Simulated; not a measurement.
# Ca2Ti2N4, PBE with spin-orbit coupling: a self-consistent calculation at fixed positions

Program: an electronic-structure code (development build), plane waves with its own PAW datasets. The cell is strained, with displaced atoms. It was generated, and needn't be a real material.

## Input

Lengths are in Å, energies in eV and positions fractional. Keys for the starting density, mixing and convergence are left out.

```yaml
crystal:
  lattice:
    - [3.976779, 0.007555, -0.027287]
    - [0.006936, 3.624095, -0.010217]
    - [-0.052286, -0.021327, 7.523876]
  atoms:
    - { symbol: Ca, position: [0.058497, 0.023694, 0.859124] }
    - { symbol: Ca, position: [0.6012, 0.496423, 0.166137] }
    - { symbol: Ti, position: [0.095807, 0.016822, 0.423384], spin: 1, spin_axis: [-0.00695, -0.00283, 0.99997] }
    - { symbol: Ti, position: [0.576572, 0.495121, 0.588319], spin: 1, spin_axis: [-0.00695, -0.00283, 0.99997] }
    - { symbol: "N", position: [0.607738, 7.4e-05, 0.464564] }
    - { symbol: "N", position: [0.086419, 0.508696, 0.526748] }
    - { symbol: "N", position: [0.112375, 0.013506, 0.171394] }
    - { symbol: "N", position: [0.598605, 0.503809, 0.839666] }
kpoints:
  mp_grid: { grid: [5, 5, 3], shift: [0.0, 0.0, 0.5] }
magnetization:
  noncollinear: true
  spin_orbit: true
scf:
  occupations: { method: fermi_dirac }
hamiltonian:
  pseudopotentials: { kind: paw_fr }
  xc: pbe
basis:
  ecutwfc: 420
```

## Result

- Free energy: -10180.1315 eV per cell, -1272.5164 eV per atom (its zero depends on the PAW datasets)
- Energy extrapolated to zero smearing: -10180.1291 eV per cell
- Valence electrons: 64
- k-points at the start of the run: 75
- Spin: spinor wavefunctions, with every site's spin moment under 0.01 μB

Electrons near each atom are the smooth valence density's integral over a sphere (radii in Å: Ca 1.40, Ti 1.40, N 1.02). The spheres may overlap, only waves up to 11 Å⁻¹ are summed, and the values aren't ionic charges.

| Atom | Electrons |
|---|---|
| Ca 1 | 8.51 |
| Ca 2 | 8.49 |
| Ti 3 | 12.09 |
| Ti 4 | 11.87 |
| N 5 | 5.02 |
| N 6 | 5.05 |
| N 7 | 4.80 |
| N 8 | 4.79 |

Long-wave Fourier components of the smooth valence density, as its integral over the cell times exp(-iG·r), in electrons:

| h k l | d, Å | Re | Im |
|---|---|---|---|
| 0 0 1 | 7.523 | -13.2 | -0.55 |
| 1 0 0 | 3.977 | 0.44 | 0.86 |
| 0 0 2 | 3.762 | 7.39 | 0.80 |
| 0 1 0 | 3.624 | -0.11 | -2.29 |
| 1 0 -1 | 3.536 | 3.21 | 3.02 |
| 1 0 1 | 3.496 | -1.69 | -1.11 |
| 0 1 -1 | 3.272 | 0.38 | 5.79 |
| 0 1 1 | 3.258 | 0.24 | -5.78 |
| 1 0 -2 | 2.752 | -3.87 | -13.3 |
| 1 0 2 | 2.714 | 7.27 | 10.4 |
| 1 1 0 | 2.683 | 19.3 | -13.0 |
| 1 -1 0 | 2.674 | 20.5 | -10.7 |
| 0 1 -2 | 2.617 | 1.02 | -17.4 |
| 0 1 2 | 2.603 | 2.59 | 17.2 |

This state isn't known to be the ground state.
